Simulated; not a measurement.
# O2Sb4Sr4Os4, r2SCAN: a self-consistent calculation at fixed positions

Program: an electronic-structure code (development build), plane waves with its own PAW datasets. The cell is a known structure type with other elements put in, at an estimated volume. It was generated, and needn't be a real material.

## Input

Lengths are in Å, energies in eV and positions fractional. Keys for the starting density, mixing and convergence are left out.

```yaml
crystal:
  lattice:
    - [4.630468, 0.0, 0.0]
    - [-2.315234, 4.010104, 0.0]
    - [0.0, 0.0, 19.701611]
  atoms:
    - { symbol: O, position: [0.3333, 0.6667, 0.75] }
    - { symbol: O, position: [0.6666, 0.3333, 0.25] }
    - { symbol: Sb, position: [0.3333, 0.6667, 0.3873] }
    - { symbol: Sb, position: [0.6666, 0.3333, 0.8873] }
    - { symbol: Sb, position: [0.3333, 0.6667, 0.1127] }
    - { symbol: Sb, position: [0.6667, 0.3334, 0.6127] }
    - { symbol: Sr, position: [0.0, 0.0, 0.25] }
    - { symbol: Sr, position: [0.0, 0.0, 0.75] }
    - { symbol: Sr, position: [0.0, 0.0, 0.0] }
    - { symbol: Sr, position: [0.0, 0.0, 0.5] }
    - { symbol: Os, position: [0.3333, 0.6667, 0.6495] }
    - { symbol: Os, position: [0.6666, 0.3333, 0.1495] }
    - { symbol: Os, position: [0.3333, 0.6667, 0.8505] }
    - { symbol: Os, position: [0.6667, 0.3334, 0.3505] }
kpoints:
  mp_grid: { grid: [5, 5, 1], shift: [0.0, 0.0, 0.0] }
magnetization:
  spin_polarized: false
scf:
  occupations: { method: fermi_dirac, width: 0.0846 }
  lower_state_search: "off"
hamiltonian:
  pseudopotentials: { kind: paw }
  xc: r2scan
basis:
  ecutwfc: 500
```

## Result

- Free energy: -86945.7468 eV per cell, -6210.4105 eV per atom (its zero depends on the PAW datasets)
- Energy extrapolated to zero smearing: -86945.5999 eV per cell
- Valence electrons: 176
- k-points at the start of the run: 13
- Spin: not polarised

Electrons near each atom are the smooth valence density's integral over a sphere (radii in Å: O 0.95, Sb 1.40, Sr 1.40, Os 1.40). The spheres may overlap, only waves up to 11 Å⁻¹ are summed, and the values aren't ionic charges.

| Atom | Electrons |
|---|---|
| O 1 | 5.72 |
| O 2 | 5.72 |
| Sb 3 | 13.14 |
| Sb 4 | 13.14 |
| Sb 5 | 13.14 |
| Sb 6 | 13.14 |
| Sr 7 | 8.04 |
| Sr 8 | 8.04 |
| Sr 9 | 7.96 |
| Sr 10 | 7.96 |
| Os 11 | 14.77 |
| Os 12 | 14.77 |
| Os 13 | 14.77 |
| Os 14 | 14.77 |

Long-wave Fourier components of the smooth valence density, as its integral over the cell times exp(-iG·r), in electrons:

| h k l | d, Å | Re | Im |
|---|---|---|---|
| 0 0 2 | 9.851 | -21.3 | 0.00 |
| 0 0 4 | 4.925 | -49.2 | 0.00 |
| 0 1 0 | 4.010 | -25.3 | 0.01 |
| 1 0 0 | 4.010 | -25.3 | -0.01 |
| 1 -1 0 | 4.010 | -25.3 | -0.02 |
| 0 1 1 | 3.929 | -16.3 | 0.00 |
| 0 1 -1 | 3.929 | 16.3 | -0.01 |
| 1 0 1 | 3.929 | 16.3 | 0.00 |
| 1 0 -1 | 3.929 | -16.3 | -0.01 |
| 1 -1 1 | 3.929 | -16.3 | -0.01 |
| 1 -1 -1 | 3.929 | 16.3 | 0.01 |
| 0 1 2 | 3.714 | 8.12 | 0.00 |
| 0 1 -2 | 3.714 | 8.12 | 0.00 |
| 1 0 2 | 3.714 | 8.12 | 0.00 |

This state isn't known to be the ground state.
